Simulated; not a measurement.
# Ag3IS, r2SCAN0: a self-consistent calculation at fixed positions

Program: an electronic-structure code (development build), plane waves with its own PAW datasets. The cell is a crystal's, with a point defect. It was generated, and needn't be a real material.

## Input

Lengths are in Å, energies in eV and positions fractional. Keys for the starting density, mixing and convergence are left out.

```yaml
crystal:
  lattice:
    - [4.892674, -0.020366, -0.029217]
    - [-0.020366, 4.878066, -0.014229]
    - [-0.029217, -0.014229, 5.014984]
  atoms:
    - { symbol: Ag, position: [0.546701, 0.875785, 0.998765] }
    - { symbol: Ag, position: [0.997295, 0.54409, 0.947257] }
    - { symbol: Ag, position: [0.923453, 0.992004, 0.498263] }
    - { symbol: I, position: [0.069808, 0.068012, 0.057332] }
    - { symbol: S, position: [0.491395, 0.491327, 0.528868] }
kpoints:
  mp_grid: { grid: [3, 3, 2], shift: [0, 0, 0] }
magnetization:
  spin_polarized: false
scf:
  occupations: { method: fermi_dirac }
hamiltonian:
  pseudopotentials: { kind: paw }
  xc: r2scan0
basis:
  ecutwfc: 500
```

## Result

The hybrid ran on the mesh above. Its free energy and density were then corrected to a 4×4×4 mesh, by adding the change that an r2SCAN run showed between the two meshes.

- Free energy: -31241.3022 eV per cell, -6248.2604 eV per atom (its zero depends on the PAW datasets)
- Valence electrons: 80
- k-points at the start of the run: 10
- Spin: not polarised

Electrons near each atom are the smooth valence density's integral over a sphere (radii in Å: Ag 1.40, I 1.40, S 1.32). The spheres may overlap, only waves up to 11 Å⁻¹ are summed, and the values aren't ionic charges.

| Atom | Electrons |
|---|---|
| Ag 1 | 18.07 |
| Ag 2 | 18.17 |
| Ag 3 | 18.10 |
| I 4 | 15.51 |
| S 5 | 5.07 |

Long-wave Fourier components of the smooth valence density, as the integral over the cell of the density times exp(-iG·r), in electrons:

| h k l | d, Å | Re | Im |
|---|---|---|---|
| 0 0 1 | 5.015 | 23.5 | 1.19 |
| 1 0 0 | 4.892 | 22.5 | 6.33 |
| 0 1 0 | 4.878 | 19.7 | 10.6 |
| 1 0 -1 | 3.523 | 2.10 | -6.54 |
| 0 1 -1 | 3.507 | -0.81 | 17.2 |
| 0 1 1 | 3.486 | -6.62 | -0.22 |
| 1 0 1 | 3.481 | -1.31 | -6.46 |
| 1 -1 0 | 3.469 | 7.27 | 13.8 |
| 1 1 0 | 3.440 | -3.11 | -4.13 |
| 1 -1 -1 | 2.858 | -22.3 | 9.16 |
| 1 1 -1 | 2.853 | -25.4 | -10.2 |
| 1 -1 1 | 2.847 | -20.1 | -4.75 |
| 1 1 1 | 2.820 | -32.1 | -21.7 |
| 0 0 2 | 2.507 | 38.6 | 1.01 |

This state isn't known to be the ground state.
